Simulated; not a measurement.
# Cu2O4Al2, r2SCAN: a self-consistent calculation at fixed positions

Program: an electronic-structure code (development build), plane waves with its own PAW datasets. The cell is a known structure type with other elements put in, at an estimated volume. It was generated, and needn't be a real material.

## Input

Lengths are in Å, energies in eV and positions fractional. Keys for the starting density, mixing and convergence are left out.

```yaml
crystal:
  lattice:
    - [2.72983293, 0.0, 0.0]
    - [-1.36491696, 2.36410479, 0.0]
    - [0.0, 0.0, 11.5178968]
  atoms:
    - { symbol: Cu, position: [0.3333, 0.6667, 0.25] }
    - { symbol: Cu, position: [0.6666, 0.3333, 0.75] }
    - { symbol: O, position: [0.3333, 0.6667, 0.0781] }
    - { symbol: O, position: [0.6666, 0.3333, 0.5781] }
    - { symbol: O, position: [0.3333, 0.6667, 0.4219] }
    - { symbol: O, position: [0.6667, 0.3334, 0.9219] }
    - { symbol: Al, position: [0.0, 0.0, 0.0] }
    - { symbol: Al, position: [0.0, 0.0, 0.5] }
kpoints:
  mp_grid: { grid: [7, 7, 2], shift: [0.0, 0.0, 0.5] }
magnetization:
  spin_polarized: true
scf:
  occupations: { method: fermi_dirac }
hamiltonian:
  pseudopotentials: { kind: paw }
  xc: r2scan
basis:
  ecutwfc: 500
```

## Result

- Free energy: -16624.4701 eV per cell, -2078.0588 eV per atom (its zero depends on the PAW datasets)
- Energy extrapolated to zero smearing: -16624.4700 eV per cell
- Valence electrons: 68
- k-points at the start of the run: 49
- Spin: collinear, with every site's spin moment under 0.01 μB

Electrons near each atom are the smooth valence density's integral over a sphere (radii in Å: Cu 1.40, O 0.95, Al 1.40). The spheres may overlap, only waves up to 11 Å⁻¹ are summed, and the values aren't ionic charges.

| Atom | Electrons |
|---|---|
| Cu 1 | 18.66 |
| Cu 2 | 18.66 |
| O 3 | 5.98 |
| O 4 | 5.98 |
| O 5 | 5.98 |
| O 6 | 5.98 |
| Al 7 | 5.19 |
| Al 8 | 5.18 |

Long-wave Fourier components of the smooth valence density, as its integral over the cell times exp(-iG·r), in electrons:

| h k l | d, Å | Re | Im |
|---|---|---|---|
| 0 0 2 | 5.759 | -18.7 | 0.00 |
| 0 0 4 | 2.880 | 22.8 | 0.00 |
| 1 -1 0 | 2.364 | -20.2 | -0.01 |
| 0 1 0 | 2.364 | -20.2 | 0.00 |
| 1 0 0 | 2.364 | -20.2 | -0.01 |
| 1 -1 1 | 2.316 | 27.9 | 0.01 |
| 1 -1 -1 | 2.316 | -27.9 | -0.01 |
| 0 1 1 | 2.316 | 27.9 | 0.00 |
| 0 1 -1 | 2.316 | -27.9 | 0.00 |
| 1 0 1 | 2.316 | -27.9 | -0.01 |
| 1 0 -1 | 2.316 | 27.9 | 0.01 |
| 1 -1 2 | 2.187 | 8.32 | 0.00 |
| 1 -1 -2 | 2.187 | 8.32 | 0.00 |
| 0 1 2 | 2.187 | 8.31 | 0.00 |

This state isn't known to be the ground state.
